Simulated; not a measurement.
# O6Ti2Ba2, r2SCAN: a self-consistent calculation at fixed positions

Program: an electronic-structure code (development build), plane waves with its own PAW datasets. The cell matches entry 1542189 of the Crystallography Open Database, at 1.036 times its volume per atom.

## Input

Lengths are in Å, energies in eV and positions fractional. Keys for the starting density, mixing and convergence are left out.

```yaml
crystal:
  lattice:
    - [4.13151274, 4.13151274, 0.0]
    - [4.13151274, -4.13151274, 0.0]
    - [0.0, 0.0, 4.13151274]
  atoms:
    - { symbol: O, position: [0.0, 0.0, 0.5] }
    - { symbol: O, position: [0.5, 0.5, 0.5] }
    - { symbol: O, position: [0.25, 0.25, 0.0] }
    - { symbol: O, position: [0.75, 0.75, 0.0] }
    - { symbol: O, position: [0.25, 0.75, 0.0] }
    - { symbol: O, position: [0.75, 0.25, 0.0] }
    - { symbol: Ti, position: [0.0, 0.5, 0.5], spin: 1.0 }
    - { symbol: Ti, position: [0.5, 0.0, 0.5], spin: 1.0 }
    - { symbol: Ba, position: [0.0, 0.0, 0.0] }
    - { symbol: Ba, position: [0.5, 0.5, 0.0] }
kpoints:
  mp_grid: { grid: [3, 3, 4], shift: [0.0, 0.0, 0.5] }
magnetization:
  spin_polarized: true
scf:
  occupations: { method: fermi_dirac }
hamiltonian:
  pseudopotentials: { kind: paw }
  xc: r2scan
basis:
  ecutwfc: 500
```

## Result

- Free energy: -20333.5911 eV per cell, -2033.3591 eV per atom (its zero depends on the PAW datasets)
- Energy extrapolated to zero smearing: -20333.5228 eV per cell
- Valence electrons: 80
- k-points at the start of the run: 6
- Spin: collinear
- Total spin moment of the cell: about 5.8 μB

Electrons near each atom are the smooth valence density's integral over a sphere (radii in Å: O 0.95, Ti 1.40, Ba 1.40). The spheres may overlap, only waves up to 11 Å⁻¹ are summed, and the values aren't ionic charges. The spin moments are the program's own, from other spheres that don't overlap.

| Atom | Electrons | Spin moment, μB |
|---|---|---|
| O 1 | 5.72 | 0.19 |
| O 2 | 5.72 | 0.19 |
| O 3 | 5.73 | 0.18 |
| O 4 | 5.73 | 0.18 |
| O 5 | 5.73 | 0.18 |
| O 6 | 5.73 | 0.18 |
| Ti 7 | 10.26 | 1.86 |
| Ti 8 | 10.26 | 1.86 |
| Ba 9 | 8.48 | 0.17 |
| Ba 10 | 8.48 | 0.17 |

Long-wave Fourier components of the smooth valence density, as its integral over the cell times exp(-iG·r), in electrons:

| h k l | d, Å | Re | Im |
|---|---|---|---|
| 0 0 1 | 4.131 | 4.02 | 0.00 |
| 1 1 0 | 4.131 | 4.00 | 0.00 |
| 1 -1 0 | 4.131 | 4.00 | 0.00 |
| 0 2 0 | 2.921 | 11.9 | 0.00 |
| 1 1 1 | 2.921 | 11.9 | 0.00 |
| 1 1 -1 | 2.921 | 11.9 | 0.00 |
| 1 -1 1 | 2.921 | 11.9 | 0.00 |
| 1 -1 -1 | 2.921 | 11.9 | 0.00 |
| 2 0 0 | 2.921 | 11.9 | 0.00 |
| 0 2 1 | 2.385 | -30.5 | 0.00 |
| 0 2 -1 | 2.385 | -30.5 | 0.00 |
| 2 0 1 | 2.385 | -30.5 | 0.00 |
| 2 0 -1 | 2.385 | -30.5 | 0.00 |
| 0 0 2 | 2.066 | 31.9 | 0.00 |

This state isn't known to be the ground state.
